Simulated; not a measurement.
# TiS2Li, r2SCAN: a self-consistent calculation at fixed positions

Program: an electronic-structure code (development build), plane waves with its own PAW datasets. The cell matches entry 1508368 of the Crystallography Open Database, at 1.007 times its volume per atom.

## Input

Lengths are in Å, energies in eV and positions fractional. Keys for the starting density, mixing and convergence are left out.

```yaml
crystal:
  lattice:
    - [3.415827, 0.0, 0.0]
    - [-1.707914, 2.958195, 0.0]
    - [0.0, 0.0, 5.712156]
  atoms:
    - { symbol: Ti, position: [0.0, 0.0, 0.0] }
    - { symbol: S, position: [0.3333, 0.6667, 0.25] }
    - { symbol: S, position: [0.6667, 0.3333, 0.75] }
    - { symbol: Li, position: [0.0, 0.0, 0.5] }
kpoints:
  mp_grid: { grid: [6, 6, 3], shift: [0.0, 0.0, 0.0] }
magnetization:
  spin_polarized: false
scf:
  occupations: { method: fermi_dirac }
  lower_state_search: "off"
hamiltonian:
  pseudopotentials: { kind: paw }
  xc: r2scan
basis:
  ecutwfc: 500
```

## Result

- Free energy: -4527.4984 eV per cell, -1131.8746 eV per atom (its zero depends on the PAW datasets)
- Energy extrapolated to zero smearing: -4527.4614 eV per cell
- Valence electrons: 27
- k-points at the start of the run: 34
- Spin: not polarised

Electrons near each atom are the smooth valence density's integral over a sphere (radii in Å: Ti 1.40, S 1.32, Li 1.40). The spheres may overlap, only waves up to 11 Å⁻¹ are summed, and the values aren't ionic charges.

| Atom | Electrons |
|---|---|
| Ti 1 | 11.13 |
| S 2 | 5.57 |
| S 3 | 5.57 |
| Li 4 | 3.20 |

Long-wave Fourier components of the smooth valence density, as its integral over the cell times exp(-iG·r), in electrons:

| h k l | d, Å | Re | Im |
|---|---|---|---|
| 0 0 1 | 5.712 | 7.63 | 0.00 |
| 0 1 0 | 2.958 | 6.44 | 0.00 |
| 1 0 0 | 2.958 | 6.44 | 0.00 |
| 1 -1 0 | 2.958 | 6.44 | 0.00 |
| 0 0 2 | 2.856 | 3.82 | 0.00 |
| 0 1 1 | 2.627 | 8.28 | 0.00 |
| 0 1 -1 | 2.627 | 1.18 | 0.00 |
| 1 0 1 | 2.627 | 1.18 | 0.00 |
| 1 0 -1 | 2.627 | 8.28 | 0.00 |
| 1 -1 1 | 2.627 | 8.28 | 0.00 |
| 1 -1 -1 | 2.627 | 1.18 | 0.00 |
| 0 1 2 | 2.055 | 7.40 | 0.00 |
| 0 1 -2 | 2.055 | 7.31 | 0.00 |
| 1 0 2 | 2.055 | 7.31 | 0.00 |

This state isn't known to be the ground state.
